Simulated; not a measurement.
# Na2As4In2K4, a composed functional: a self-consistent calculation at fixed positions

Program: an electronic-structure code (development build), plane waves with its own PAW datasets. The cell is strained, with displaced atoms. It was generated, and needn't be a real material.

## Input

Lengths are in Å, energies in eV and positions fractional. Keys for the starting density, mixing and convergence are left out.

```yaml
crystal:
  lattice:
    - [-0.133881, 0.145868, 6.785745]
    - [6.738647, 0.027202, -0.133644]
    - [3.466974, 7.560962, -3.295308]
  atoms:
    - { symbol: Na, position: [0.241604, 0.991603, 0.00049] }
    - { symbol: Na, position: [0.762754, 0.985513, 0.001777] }
    - { symbol: As, position: [0.577615, 0.582642, 0.20919] }
    - { symbol: As, position: [0.417656, 0.37467, 0.809078] }
    - { symbol: As, position: [0.924161, 0.826571, 0.802546] }
    - { symbol: As, position: [0.091205, 0.190595, 0.212496] }
    - { symbol: In, position: [0.76506, 0.488464, 0.013491] }
    - { symbol: In, position: [0.212201, 0.497556, 0.991607] }
    - { symbol: K, position: [0.818406, 0.40789, 0.634772] }
    - { symbol: K, position: [0.172551, 0.595552, 0.33505] }
    - { symbol: K, position: [0.694684, 0.053099, 0.377176] }
    - { symbol: K, position: [0.335606, 0.9443, 0.641847] }
kpoints:
  mp_grid: { grid: [3, 3, 3], shift: [0.5, 0.5, 0.5] }
magnetization:
  spin_polarized: false
scf:
  occupations: { method: methfessel_paxton, width: 0.1952 }
  lower_state_search: "off"
hamiltonian:
  pseudopotentials: { kind: paw }
  xc: { exchange: { pbe: 0.36, b88: 0.64 }, correlation: pbe }
basis:
  ecutwfc: 420
```

## Result

- Free energy: -39815.6938 eV per cell, -3317.9745 eV per atom (its zero depends on the PAW datasets)
- Energy extrapolated to zero smearing: -39815.6938 eV per cell
- Valence electrons: 140
- k-points at the start of the run: 14
- Spin: not polarised

Electrons near each atom are the smooth valence density's integral over a sphere (radii in Å: Na 1.40, As 1.40, In 1.40, K 1.40). The spheres may overlap, only waves up to 11 Å⁻¹ are summed, and the values aren't ionic charges.

| Atom | Electrons |
|---|---|
| Na 1 | 8.35 |
| Na 2 | 8.32 |
| As 3 | 14.03 |
| As 4 | 13.99 |
| As 5 | 14.12 |
| As 6 | 14.13 |
| In 7 | 11.51 |
| In 8 | 11.56 |
| K 9 | 7.84 |
| K 10 | 7.85 |
| K 11 | 7.85 |
| K 12 | 7.84 |

Long-wave Fourier components of the smooth valence density, as the integral over the cell of the density times exp(-iG·r), in electrons:

| h k l | d, Å | Re | Im |
|---|---|---|---|
| 0 0 1 | 7.615 | 36.8 | -1.62 |
| 1 0 0 | 6.294 | 4.61 | -0.44 |
| 0 1 1 | 6.181 | -16.7 | 5.10 |
| 0 1 0 | 6.138 | -14.6 | -3.06 |
| 1 0 -1 | 6.094 | 4.24 | -1.53 |
| 1 -1 -1 | 4.875 | -4.85 | -0.99 |
| 1 1 0 | 4.685 | 6.09 | 1.66 |
| 1 -1 0 | 4.152 | 21.4 | -2.44 |
| 1 0 1 | 4.150 | 3.88 | -2.83 |
| 0 1 2 | 4.072 | 0.19 | 3.09 |
| 1 -1 -2 | 4.061 | -26.3 | -3.69 |
| 1 1 1 | 4.056 | -25.3 | 1.06 |
| 0 1 -1 | 4.036 | -3.48 | -4.21 |
| 1 0 -2 | 3.981 | -0.01 | 3.09 |

This state isn't known to be the ground state.
